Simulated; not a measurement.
# Sn2P2O6H2, r2SCAN: a self-consistent calculation at fixed positions

Program: an electronic-structure code (development build), plane waves with its own PAW datasets. The cell comes from a database entry, at a slightly scaled volume.

## Input

Lengths are in Å, energies in eV and positions fractional. Keys for the starting density, mixing and convergence are left out.

```yaml
crystal:
  lattice:
    - [4.664936, 0.0, 4.012399]
    - [3.534581, -6.167696, 0.0]
    - [2.404226, 0.0, -4.012399]
  atoms:
    - { symbol: Sn, position: [0.75608, 0.27076, 0.82781] }
    - { symbol: Sn, position: [0.02684, 0.72924, 0.59857] }
    - { symbol: P, position: [0.36444, 0.27832, 0.25664] }
    - { symbol: P, position: [0.64276, 0.72168, 0.03496] }
    - { symbol: O, position: [0.5957, 0.1586, 0.1785] }
    - { symbol: O, position: [0.7543, 0.8414, 0.8371] }
    - { symbol: O, position: [0.1453, 0.4368, 0.9722] }
    - { symbol: O, position: [0.5821, 0.5632, 0.909] }
    - { symbol: O, position: [0.4087, 0.3864, 0.4878] }
    - { symbol: O, position: [0.7951, 0.6136, 0.3742] }
    - { symbol: H, position: [0.266069, 0.142695, 0.379475] }
    - { symbol: H, position: [0.408764, 0.857305, 0.02217] }
kpoints:
  mp_grid: { grid: [4, 3, 4], shift: [0.5, 0.5, 0.5] }
magnetization:
  spin_polarized: false
scf:
  occupations: { method: fermi_dirac }
  lower_state_search: "off"
hamiltonian:
  pseudopotentials: { kind: paw }
  xc: r2scan
basis:
  ecutwfc: 500
```

## Result

- Free energy: -17042.8788 eV per cell, -1420.2399 eV per atom (its zero depends on the PAW datasets)
- Energy extrapolated to zero smearing: -17042.8788 eV per cell
- Valence electrons: 76
- k-points at the start of the run: 24
- Spin: not polarised

Electrons near each atom are the smooth valence density's integral over a sphere (radii in Å: Sn 1.40, P 1.39, O 0.95, H 0.66). The spheres may overlap, only waves up to 11 Å⁻¹ are summed, and the values aren't ionic charges.

| Atom | Electrons |
|---|---|
| Sn 1 | 12.13 |
| Sn 2 | 12.13 |
| P 3 | 8.92 |
| P 4 | 8.92 |
| O 5 | 5.94 |
| O 6 | 5.94 |
| O 7 | 5.95 |
| O 8 | 5.95 |
| O 9 | 5.94 |
| O 10 | 5.94 |
| H 11 | 0.81 |
| H 12 | 0.81 |

Long-wave Fourier components of the smooth valence density, as its integral over the cell times exp(-iG·r), in electrons:

| h k l | d, Å | Re | Im |
|---|---|---|---|
| 0 1 0 | 6.168 | -16.0 | 0.00 |
| 1 0 0 | 5.442 | -2.51 | 17.5 |
| 1 1 0 | 5.442 | -2.51 | 17.5 |
| 0 0 1 | 4.318 | 4.91 | 10.4 |
| 0 1 1 | 4.318 | -4.91 | -10.4 |
| 1 2 0 | 3.403 | 1.83 | -9.73 |
| 1 -1 0 | 3.403 | 1.83 | -9.73 |
| 1 1 -1 | 3.363 | 1.45 | -20.0 |
| 1 -1 -1 | 3.363 | -1.45 | 20.0 |
| 0 2 0 | 3.084 | -15.5 | 0.00 |
| 0 1 -1 | 3.068 | 5.23 | -5.14 |
| 0 2 1 | 3.068 | -5.23 | -5.14 |
| 2 1 0 | 3.032 | 2.19 | 10.1 |
| 1 0 1 | 2.979 | -13.9 | 15.0 |

This state isn't known to be the ground state.
